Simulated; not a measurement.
# NSiSnHfO2, r2SCAN: a self-consistent calculation at fixed positions

Program: an electronic-structure code (development build), plane waves with its own PAW datasets. The cell is a stack of two films. It was generated, and needn't be a real material.

## Input

Lengths are in Å, energies in eV and positions fractional. Keys for the starting density, mixing and convergence are left out.

```yaml
crystal:
  lattice:
    - [3.584215, -0.079892, -0.060206]
    - [-1.861296, 3.206805, 0.057102]
    - [-0.110029, 0.056975, 6.656792]
  atoms:
    - { symbol: "N", position: [0.028534, 0.22227, 0.164885] }
    - { symbol: Si, position: [0.694345, 0.569132, 0.053352] }
    - { symbol: Sn, position: [0.795656, 0.570453, 0.391484] }
    - { symbol: Hf, position: [0.343604, 0.638825, 0.695369] }
    - { symbol: O, position: [0.615308, 0.335945, 0.791743] }
    - { symbol: O, position: [0.974156, 0.938658, 0.557401] }
kpoints:
  mp_grid: { grid: [6, 6, 3], shift: [0.5, 0.0, 0.0] }
magnetization:
  spin_polarized: false
scf:
  occupations: { method: gaussian, width: 0.02 }
  lower_state_search: "off"
hamiltonian:
  pseudopotentials: { kind: paw }
  xc: r2scan
basis:
  ecutwfc: 500
```

## Result

- Free energy: -23926.3620 eV per cell, -3987.7270 eV per atom (its zero depends on the PAW datasets)
- Energy extrapolated to zero smearing: -23926.3618 eV per cell
- Valence electrons: 61
- k-points at the start of the run: 54
- Spin: not polarised

Electrons near each atom are the smooth valence density's integral over a sphere (radii in Å: N 1.02, Si 1.40, Sn 1.40, Hf 1.40, O 0.95). The spheres may overlap, only waves up to 11 Å⁻¹ are summed, and the values aren't ionic charges.

| Atom | Electrons |
|---|---|
| N 1 | 4.64 |
| Si 2 | 3.73 |
| Sn 3 | 13.75 |
| Hf 4 | 24.44 |
| O 5 | 5.89 |
| O 6 | 6.14 |

Long-wave Fourier components of the smooth valence density, as its integral over the cell times exp(-iG·r), in electrons:

| h k l | d, Å | Re | Im |
|---|---|---|---|
| 0 0 1 | 6.653 | -16.0 | 16.8 |
| 0 0 2 | 3.327 | -13.7 | -7.89 |
| 1 -1 0 | 3.176 | 2.03 | 5.87 |
| 0 1 0 | 3.164 | -17.9 | 12.2 |
| 1 0 0 | 3.059 | -3.39 | -2.56 |
| 1 -1 -1 | 2.909 | 11.1 | 7.10 |
| 0 1 1 | 2.875 | -5.30 | -17.3 |
| 0 1 -1 | 2.840 | 14.2 | -3.94 |
| 1 -1 1 | 2.826 | -15.5 | -4.18 |
| 1 0 -1 | 2.801 | -16.6 | 13.8 |
| 1 0 1 | 2.758 | 12.2 | -14.6 |
| 1 -1 -2 | 2.341 | -11.7 | -10.3 |
| 0 1 2 | 2.311 | 14.4 | -5.97 |
| 1 0 -2 | 2.275 | 24.4 | 8.20 |

This state isn't known to be the ground state.
